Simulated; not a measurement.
# PbAuNd, PBE with spin-orbit coupling: a self-consistent calculation at fixed positions

Program: an electronic-structure code (development build), plane waves with its own PAW datasets. The cell is a known structure type with other elements put in, at an estimated volume. It was generated, and needn't be a real material.

## Input

Lengths are in Å, energies in eV and positions fractional. Keys for the starting density, mixing and convergence are left out.

```yaml
crystal:
  lattice:
    - [0.0, 3.403999, 3.403999]
    - [3.403999, 0.0, 3.403999]
    - [3.403999, 3.403999, 0.0]
  atoms:
    - { symbol: Pb, position: [0.0, 0.0, 0.0] }
    - { symbol: Au, position: [0.25, 0.25, 0.25] }
    - { symbol: Nd, position: [0.5, 0.5, 0.5], spin: 3, spin_axis: [0.05966, -0.40373, -0.91293] }
kpoints:
  mp_grid: { grid: [5, 5, 5], shift: [0.0, 0.0, 0.0] }
magnetization:
  noncollinear: true
  spin_orbit: true
scf:
  occupations: { method: cold, width: 0.0611 }
hamiltonian:
  pseudopotentials: { kind: paw_fr }
  xc: pbe
basis:
  ecutwfc: 420
```

## Result

- Free energy: -32471.9334 eV per cell, -10823.9778 eV per atom (its zero depends on the PAW datasets)
- Energy extrapolated to zero smearing: -32471.9318 eV per cell
- Valence electrons: 47
- k-points at the start of the run: 125
- Spin: spinor wavefunctions
- Total spin moment of the cell: about (0.2, -1.8, -2.5) μB

Electrons near each atom are the smooth valence density's integral over a sphere (radii in Å: Pb 1.40, Au 1.40, Nd 1.40). The spheres may overlap, only waves up to 11 Å⁻¹ are summed, and the values aren't ionic charges. The spin moments are the program's own, under a smooth weight round each atom that overlaps its neighbours', so an atom can show some of a neighbour's spin and they needn't add up to the total.

| Atom | Electrons | Spin moment (x, y, z), μB |
|---|---|---|
| Pb 1 | 12.19 | 0.00, 0.01, 0.02 |
| Au 2 | 18.01 | 0.00, 0.01, 0.01 |
| Nd 3 | 11.58 | 0.23, -1.67, -2.30 |

Long-wave Fourier components of the smooth valence density, as the integral over the cell of the density times exp(-iG·r), in electrons:

| h k l | d, Å | Re | Im |
|---|---|---|---|
| 0 0 1 | 3.931 | 0.85 | -14.2 |
| 0 1 0 | 3.931 | 0.85 | -14.2 |
| 1 0 0 | 3.931 | 0.85 | -14.2 |
| 1 1 1 | 3.931 | 0.85 | 14.2 |
| 0 1 1 | 3.404 | 3.11 | -0.01 |
| 1 0 1 | 3.404 | 3.11 | 0.01 |
| 1 1 0 | 3.404 | 3.11 | -0.01 |
| 0 1 -1 | 2.407 | 19.6 | 0.01 |
| 1 0 -1 | 2.407 | 19.6 | 0.00 |
| 1 1 2 | 2.407 | 19.6 | 0.00 |
| 1 2 1 | 2.407 | 19.6 | 0.01 |
| 1 -1 0 | 2.407 | 19.6 | -0.01 |
| 2 1 1 | 2.407 | 19.6 | 0.00 |
| 0 1 2 | 2.053 | 1.00 | 7.23 |

This state isn't known to be the ground state. An open f shell has many self-consistent states, and a run often ends in a higher one.
